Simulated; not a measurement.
# Bi4Pb2CdS8, r2SCAN: a self-consistent calculation at fixed positions

Program: an electronic-structure code (development build), plane waves with its own PAW datasets. The cell is a crystal's, with a point defect. It was generated, and needn't be a real material.

## Input

Lengths are in Å, energies in eV and positions fractional. Keys for the starting density, mixing and convergence are left out.

```yaml
crystal:
  lattice:
    - [-0.010494, 4.015432, 0.000286]
    - [6.580263, -2.024926, 0.010444]
    - [2.571878, -0.007859, -14.960581]
  atoms:
    - { symbol: Bi, position: [0.773258, 0.502922, 0.86486] }
    - { symbol: Bi, position: [0.252911, 0.501373, 0.127906] }
    - { symbol: Bi, position: [0.309289, 0.683798, 0.569662] }
    - { symbol: Bi, position: [0.623006, 0.306087, 0.434606] }
    - { symbol: Pb, position: [0.041986, 0.096515, 0.671518] }
    - { symbol: Pb, position: [0.959174, 0.894275, 0.319342] }
    - { symbol: Cd, position: [0.000215, 0.017454, 0.988104] }
    - { symbol: S, position: [0.351257, 0.739161, 0.96823] }
    - { symbol: S, position: [0.098392, 0.203694, 0.832556] }
    - { symbol: S, position: [0.880483, 0.787567, 0.160264] }
    - { symbol: S, position: [0.031192, 0.004007, 0.507062] }
    - { symbol: S, position: [0.759854, 0.43932, 0.606096] }
    - { symbol: S, position: [0.268587, 0.57371, 0.386967] }
    - { symbol: S, position: [0.429518, 0.841466, 0.719086] }
    - { symbol: S, position: [0.584954, 0.186673, 0.265348] }
kpoints:
  mp_grid: { grid: [5, 3, 2], shift: [0.0, 0.5, 0.5] }
magnetization:
  spin_polarized: false
scf:
  occupations: { method: fermi_dirac }
  lower_state_search: "off"
hamiltonian:
  pseudopotentials: { kind: paw }
  xc: r2scan
total_charge: -1
basis:
  ecutwfc: 500
```

## Result

- Free energy: -88995.7644 eV per cell, -5933.0510 eV per atom (its zero depends on the PAW datasets)
- Energy extrapolated to zero smearing: -88995.6939 eV per cell
- Valence electrons: 157
- k-points at the start of the run: 15
- Spin: not polarised

Electrons near each atom are the smooth valence density's integral over a sphere (radii in Å: Bi 1.40, Pb 1.40, Cd 1.40, S 1.32). The spheres may overlap, only waves up to 11 Å⁻¹ are summed, and the values aren't ionic charges.

| Atom | Electrons |
|---|---|
| Bi 1 | 12.61 |
| Bi 2 | 12.63 |
| Bi 3 | 12.87 |
| Bi 4 | 12.72 |
| Pb 5 | 12.10 |
| Pb 6 | 11.98 |
| Cd 7 | 18.62 |
| S 8 | 5.28 |
| S 9 | 5.32 |
| S 10 | 5.27 |
| S 11 | 5.40 |
| S 12 | 5.49 |
| S 13 | 5.37 |
| S 14 | 5.37 |
| S 15 | 5.26 |

Long-wave Fourier components of the smooth valence density, as its integral over the cell times exp(-iG·r), in electrons:

| h k l | d, Å | Re | Im |
|---|---|---|---|
| 0 0 1 | 14.965 | -4.11 | 3.19 |
| 0 0 2 | 7.482 | 15.9 | 1.84 |
| 0 1 0 | 6.482 | 5.09 | 3.54 |
| 0 1 1 | 6.349 | 7.29 | 5.24 |
| 0 1 -1 | 5.614 | -0.71 | 1.41 |
| 0 1 2 | 5.365 | 10.6 | 3.03 |
| 0 0 3 | 4.988 | 11.3 | 8.00 |
| 0 1 -2 | 4.537 | -9.37 | -0.11 |
| 0 1 3 | 4.319 | 29.1 | 8.53 |
| 1 -1 0 | 3.841 | 18.3 | 1.00 |
| 1 0 0 | 3.830 | 24.2 | -5.31 |
| 1 -1 -1 | 3.766 | 18.4 | 8.48 |
| 1 0 1 | 3.755 | 15.7 | 3.62 |
| 0 0 4 | 3.741 | -10.2 | 4.52 |

This state isn't known to be the ground state.
